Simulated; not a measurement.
# Ru4S8, BLYP +U: a self-consistent calculation at fixed positions

Program: an electronic-structure code (development build), plane waves with its own PAW datasets. The cell is a known structure type with other elements put in, at an estimated volume. It was generated, and needn't be a real material.

## Input

Lengths are in Å, energies in eV and positions fractional. Keys for the starting density, mixing and convergence are left out.

```yaml
crystal:
  lattice:
    - [5.536554, 0.0, 0.0]
    - [0.0, 5.536554, 0.0]
    - [0.0, 0.0, 5.536554]
  atoms:
    - { symbol: Ru, position: [0.0, 0.0, 0.0] }
    - { symbol: Ru, position: [0.5, 0.0, 0.5] }
    - { symbol: Ru, position: [0.5, 0.5, 0.0] }
    - { symbol: Ru, position: [0.0, 0.5, 0.5] }
    - { symbol: S, position: [0.38, 0.38, 0.38] }
    - { symbol: S, position: [0.12, 0.62, 0.88] }
    - { symbol: S, position: [0.88, 0.12, 0.62] }
    - { symbol: S, position: [0.62, 0.88, 0.12] }
    - { symbol: S, position: [0.62, 0.62, 0.62] }
    - { symbol: S, position: [0.88, 0.38, 0.12] }
    - { symbol: S, position: [0.12, 0.88, 0.38] }
    - { symbol: S, position: [0.38, 0.12, 0.88] }
kpoints:
  mp_grid: { grid: [3, 3, 3], shift: [0.5, 0.5, 0.5] }
magnetization:
  spin_polarized: false
scf:
  occupations: { method: methfessel_paxton, width: 0.0502 }
  lower_state_search: "off"
hamiltonian:
  pseudopotentials: { kind: paw }
  xc: blyp
  hubbard:
    projectors: all-electron-ortho-atomic
    sites: [{ species: Ru, l: d, u_eff: 1.81 }]
basis:
  ecutwfc: 420
```

## Result

- Free energy: -30820.6776 eV per cell, -2568.3898 eV per atom (its zero depends on the PAW datasets)
- Energy extrapolated to zero smearing: -30820.6776 eV per cell
- Valence electrons: 112
- k-points at the start of the run: 4
- Spin: not polarised

Electrons near each atom are the smooth valence density's integral over a sphere (radii in Å: Ru 1.40, S 1.32). The spheres may overlap, only waves up to 11 Å⁻¹ are summed, and the values aren't ionic charges.

| Atom | Electrons |
|---|---|
| Ru 1 | 15.82 |
| Ru 2 | 15.82 |
| Ru 3 | 15.82 |
| Ru 4 | 15.82 |
| S 5 | 5.71 |
| S 6 | 5.71 |
| S 7 | 5.71 |
| S 8 | 5.71 |
| S 9 | 5.71 |
| S 10 | 5.71 |
| S 11 | 5.71 |
| S 12 | 5.71 |

Eigenvalues of the Hubbard occupation matrices (for one spin):

- Ru 1 4d: 0.52 0.52 0.87 0.87 0.93
- Ru 2 4d: 0.52 0.52 0.87 0.87 0.93
- Ru 3 4d: 0.52 0.52 0.87 0.87 0.93
- Ru 4 4d: 0.52 0.52 0.87 0.87 0.93

Long-wave Fourier components of the smooth valence density, as its integral over the cell times exp(-iG·r), in electrons:

| h k l | d, Å | Re | Im |
|---|---|---|---|
| 1 1 1 | 3.196 | 32.2 | 0.00 |
| 1 1 -1 | 3.196 | 32.2 | 0.00 |
| 1 -1 1 | 3.196 | 32.2 | 0.00 |
| 1 -1 -1 | 3.196 | 32.2 | 0.00 |
| 0 0 2 | 2.768 | 37.2 | 0.00 |
| 0 2 0 | 2.768 | 37.2 | 0.00 |
| 2 0 0 | 2.768 | 37.2 | 0.00 |
| 0 2 1 | 2.476 | 9.45 | 0.00 |
| 0 2 -1 | 2.476 | -9.45 | 0.00 |
| 1 0 2 | 2.476 | 9.45 | 0.00 |
| 1 0 -2 | 2.476 | -9.45 | 0.00 |
| 2 1 0 | 2.476 | 9.45 | 0.00 |
| 2 -1 0 | 2.476 | -9.45 | 0.00 |
| 1 1 2 | 2.260 | -5.46 | 0.00 |

This state isn't known to be the ground state.
